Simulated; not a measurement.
# B3BiO6, a composed functional: a self-consistent calculation at fixed positions

Program: an electronic-structure code (development build), plane waves with its own PAW datasets. The cell is strained, with displaced atoms. It was generated, and needn't be a real material.

## Input

Lengths are in Å, energies in eV and positions fractional. Keys for the starting density, mixing and convergence are left out.

```yaml
crystal:
  lattice:
    - [3.521127, 2.452281, -0.00965]
    - [3.530286, -2.465335, -0.010724]
    - [1.754361, -0.004563, -6.187328]
  atoms:
    - { symbol: B, position: [0.705758, 0.295646, 0.506572] }
    - { symbol: B, position: [0.315167, 0.189808, 0.308319] }
    - { symbol: B, position: [0.804784, 0.695492, 0.689616] }
    - { symbol: Bi, position: [0.006883, 0.989726, 0.00025] }
    - { symbol: O, position: [0.385922, 0.313559, 0.453642] }
    - { symbol: O, position: [0.692413, 0.603224, 0.546908] }
    - { symbol: O, position: [0.497048, 0.086977, 0.120435] }
    - { symbol: O, position: [0.928469, 0.511477, 0.872439] }
    - { symbol: O, position: [0.794653, 0.03542, 0.676799] }
    - { symbol: O, position: [0.974961, 0.201333, 0.311057] }
kpoints:
  mp_grid: { grid: [3, 3, 2], shift: [0, 0, 0] }
magnetization:
  spin_polarized: false
scf:
  occupations: { method: gaussian, width: 0.0332 }
hamiltonian:
  pseudopotentials: { kind: paw }
  xc: { preset: r2scan0, exx: 0.053 }
basis:
  ecutwfc: 500
```

## Result

The hybrid ran on the mesh above. Its free energy and density were then corrected to a 5×5×3 mesh, by adding the change that an r2SCAN run showed between the two meshes.

- Free energy: -16298.1738 eV per cell, -1629.8174 eV per atom (its zero depends on the PAW datasets)
- Valence electrons: 60
- k-points at the start of the run: 10
- Spin: not polarised

Electrons near each atom are the smooth valence density's integral over a sphere (radii in Å: B 1.15, Bi 1.40, O 0.95). The spheres may overlap, only waves up to 11 Å⁻¹ are summed, and the values aren't ionic charges.

| Atom | Electrons |
|---|---|
| B 1 | 5.48 |
| B 2 | 5.45 |
| B 3 | 5.40 |
| Bi 4 | 12.71 |
| O 5 | 6.09 |
| O 6 | 6.14 |
| O 7 | 5.96 |
| O 8 | 5.93 |
| O 9 | 6.08 |
| O 10 | 5.99 |

Long-wave Fourier components of the smooth valence density, as the integral over the cell of the density times exp(-iG·r), in electrons:

| h k l | d, Å | Re | Im |
|---|---|---|---|
| 0 0 1 | 6.182 | 0.96 | 0.07 |
| 0 1 0 | 3.987 | 9.14 | -10.9 |
| 1 0 0 | 3.974 | 9.58 | 10.5 |
| 0 1 1 | 3.630 | 2.03 | -1.00 |
| 1 0 1 | 3.619 | 1.90 | 0.75 |
| 1 1 1 | 3.392 | 0.99 | 0.29 |
| 1 1 0 | 3.389 | 0.25 | 0.73 |
| 0 1 -1 | 3.127 | 20.0 | 8.44 |
| 1 0 -1 | 3.122 | 19.7 | -8.20 |
| 0 0 2 | 3.091 | 9.24 | -0.62 |
| 1 1 2 | 2.681 | 9.08 | 0.01 |
| 1 1 -1 | 2.677 | 4.04 | 0.57 |
| 0 1 2 | 2.661 | 3.58 | -6.83 |
| 1 0 2 | 2.656 | 4.54 | 6.96 |

This state isn't known to be the ground state.
